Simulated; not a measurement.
# Sr2Ti2N4, PBE +U with spin-orbit coupling: a self-consistent calculation at fixed positions

Program: an electronic-structure code (development build), plane waves with its own PAW datasets. The cell is a known structure type with other elements put in, then strained and with its atoms displaced. It was generated, and needn't be a real material.

## Input

Lengths are in Å, energies in eV and positions fractional. Keys for the starting density, mixing and convergence are left out.

```yaml
crystal:
  lattice:
    - [4.087725, 0.017831, -0.003245]
    - [0.016366, 3.78822, -0.057791]
    - [-0.006217, -0.120635, 8.175172]
  atoms:
    - { symbol: Sr, position: [0.24149, 0.748912, 0.861517] }
    - { symbol: Sr, position: [0.770817, 0.275392, 0.174533] }
    - { symbol: Ti, position: [0.229357, 0.783915, 0.407096], spin: 1, spin_axis: [0.44682, -0.01125, 0.89455] }
    - { symbol: Ti, position: [0.704369, 0.269623, 0.568162], spin: 1, spin_axis: [0.4476, 0.01513, -0.89411] }
    - { symbol: "N", position: [0.254491, 0.253982, 0.523077] }
    - { symbol: "N", position: [0.762434, 0.786902, 0.481346] }
    - { symbol: "N", position: [0.208907, 0.736554, 0.167767] }
    - { symbol: "N", position: [0.756265, 0.243346, 0.866658] }
kpoints:
  mp_grid: { grid: [5, 5, 3], shift: [0.0, 0.5, 0.0] }
magnetization:
  noncollinear: true
  spin_orbit: true
scf:
  occupations: { method: fermi_dirac }
hamiltonian:
  pseudopotentials: { kind: paw_fr }
  xc: pbe
  hubbard:
    projectors: all-electron-ortho-atomic
    sites: [{ species: Ti, l: d, u: 6.0, j: 0.64 }]
basis:
  ecutwfc: 420
```

## Result

- Free energy: -13623.7972 eV per cell, -1702.9746 eV per atom (its zero depends on the PAW datasets)
- Energy extrapolated to zero smearing: -13623.7768 eV per cell
- Valence electrons: 64
- k-points at the start of the run: 75
- Spin: spinor wavefunctions
- Total spin moment of the cell: about (0.0, 0.0, 0.0) μB

Electrons near each atom are the smooth valence density's integral over a sphere (radii in Å: Sr 1.40, Ti 1.40, N 1.02). The spheres may overlap, only waves up to 11 Å⁻¹ are summed, and the values aren't ionic charges. The spin moments are the program's own, under a smooth weight round each atom that overlaps its neighbours', so an atom can show some of a neighbour's spin and they needn't add up to the total.

| Atom | Electrons | Spin moment (x, y, z), μB |
|---|---|---|
| Sr 1 | 8.09 | 0.00, 0.00, 0.00 |
| Sr 2 | 8.15 | 0.00, 0.00, 0.01 |
| Ti 3 | 11.40 | 0.00, 0.00, -0.01 |
| Ti 4 | 11.39 | 0.06, 0.04, -0.41 |
| N 5 | 5.00 | 0.00, 0.00, 0.01 |
| N 6 | 5.00 | 0.00, 0.00, 0.03 |
| N 7 | 4.78 | 0.00, 0.00, 0.01 |
| N 8 | 4.58 | -0.05, -0.03, 0.34 |

Eigenvalues of the Hubbard occupation matrices (spin and orbital together):

- Ti 3 3d: 0.12 0.13 0.21 0.22 0.24 0.25 0.29 0.29 0.33 0.33
- Ti 4 3d: 0.13 0.14 0.15 0.16 0.16 0.17 0.18 0.32 0.35 0.65

Long-wave Fourier components of the smooth valence density, as the integral over the cell of the density times exp(-iG·r), in electrons:

| h k l | d, Å | Re | Im |
|---|---|---|---|
| 0 0 1 | 8.172 | -13.3 | -3.05 |
| 1 0 0 | 4.088 | 1.28 | -0.19 |
| 0 0 2 | 4.086 | 9.90 | 2.97 |
| 0 1 0 | 3.787 | 0.45 | -0.16 |
| 1 0 -1 | 3.658 | 5.91 | 2.09 |
| 1 0 1 | 3.654 | -1.54 | -3.53 |
| 0 1 -1 | 3.476 | -7.77 | 1.48 |
| 0 1 1 | 3.397 | 4.17 | 0.89 |
| 1 0 -2 | 2.892 | -13.1 | -0.28 |
| 1 0 2 | 2.888 | 9.69 | 2.81 |
| 0 1 -2 | 2.820 | 15.9 | -4.55 |
| 1 1 0 | 2.790 | 21.6 | 1.97 |
| 1 -1 0 | 2.766 | -20.8 | -5.14 |
| 0 1 2 | 2.737 | -13.0 | 1.48 |

This state isn't known to be the ground state.
